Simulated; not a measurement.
# Pt2Sb2, a composed functional: a self-consistent calculation at fixed positions

Program: an electronic-structure code (development build), plane waves with its own PAW datasets. The cell is strained, with displaced atoms. It was generated, and needn't be a real material.

## Input

Lengths are in Å, energies in eV and positions fractional. Keys for the starting density, mixing and convergence are left out.

```yaml
crystal:
  lattice:
    - [2.114114, 3.648602, 0.026568]
    - [-2.048478, 3.610707, 0.011324]
    - [0.020196, 0.028986, 5.500137]
  atoms:
    - { symbol: Pt, position: [0.966487, 0.017914, 0.047563] }
    - { symbol: Pt, position: [0.982182, 0.946626, 0.439003] }
    - { symbol: Sb, position: [0.30824, 0.352524, 0.284464] }
    - { symbol: Sb, position: [0.620324, 0.804691, 0.768193] }
kpoints:
  mp_grid: { grid: [3, 3, 2], shift: [0, 0, 0] }
magnetization:
  spin_polarized: false
scf:
  occupations: { method: fermi_dirac, width: 0.0318 }
hamiltonian:
  pseudopotentials: { kind: paw }
  xc: { exchange: pbesol, correlation: pbesol, exx: { coeff: 0.293 } }
basis:
  ecutwfc: 420
```

## Result

The hybrid ran on the mesh above. Its free energy and density were then corrected to a 5×5×4 mesh, by adding the change that a PBEsol run showed between the two meshes.

- Free energy: -37729.6197 eV per cell, -9432.4049 eV per atom (its zero depends on the PAW datasets)
- Valence electrons: 66
- k-points at the start of the run: 10
- Spin: not polarised

Electrons near each atom are the smooth valence density's integral over a sphere (radii in Å: Pt 1.40, Sb 1.40). The spheres may overlap, only waves up to 11 Å⁻¹ are summed, and the values aren't ionic charges.

| Atom | Electrons |
|---|---|
| Pt 1 | 17.57 |
| Pt 2 | 17.81 |
| Sb 3 | 13.47 |
| Sb 4 | 13.09 |

Long-wave Fourier components of the smooth valence density, as its integral over the cell times exp(-iG·r), in electrons:

| h k l | d, Å | Re | Im |
|---|---|---|---|
| 0 0 1 | 5.500 | -0.80 | -10.0 |
| 1 0 0 | 3.639 | 13.9 | 1.58 |
| 1 1 0 | 3.629 | 9.56 | 10.7 |
| 0 1 0 | 3.583 | 21.6 | 4.24 |
| 1 0 1 | 3.051 | -13.0 | -7.06 |
| 1 1 1 | 3.044 | 14.9 | -15.7 |
| 1 0 -1 | 3.019 | 13.1 | 14.1 |
| 1 1 -1 | 3.015 | -12.1 | 4.63 |
| 0 1 -1 | 3.003 | 16.5 | -3.11 |
| 0 1 1 | 3.001 | -11.9 | -1.02 |
| 0 0 2 | 2.750 | 0.06 | 6.65 |
| 1 0 2 | 2.206 | 20.1 | 2.07 |
| 1 1 2 | 2.203 | 16.2 | -1.41 |
| 0 1 -2 | 2.183 | 13.9 | 0.35 |

This state isn't known to be the ground state.
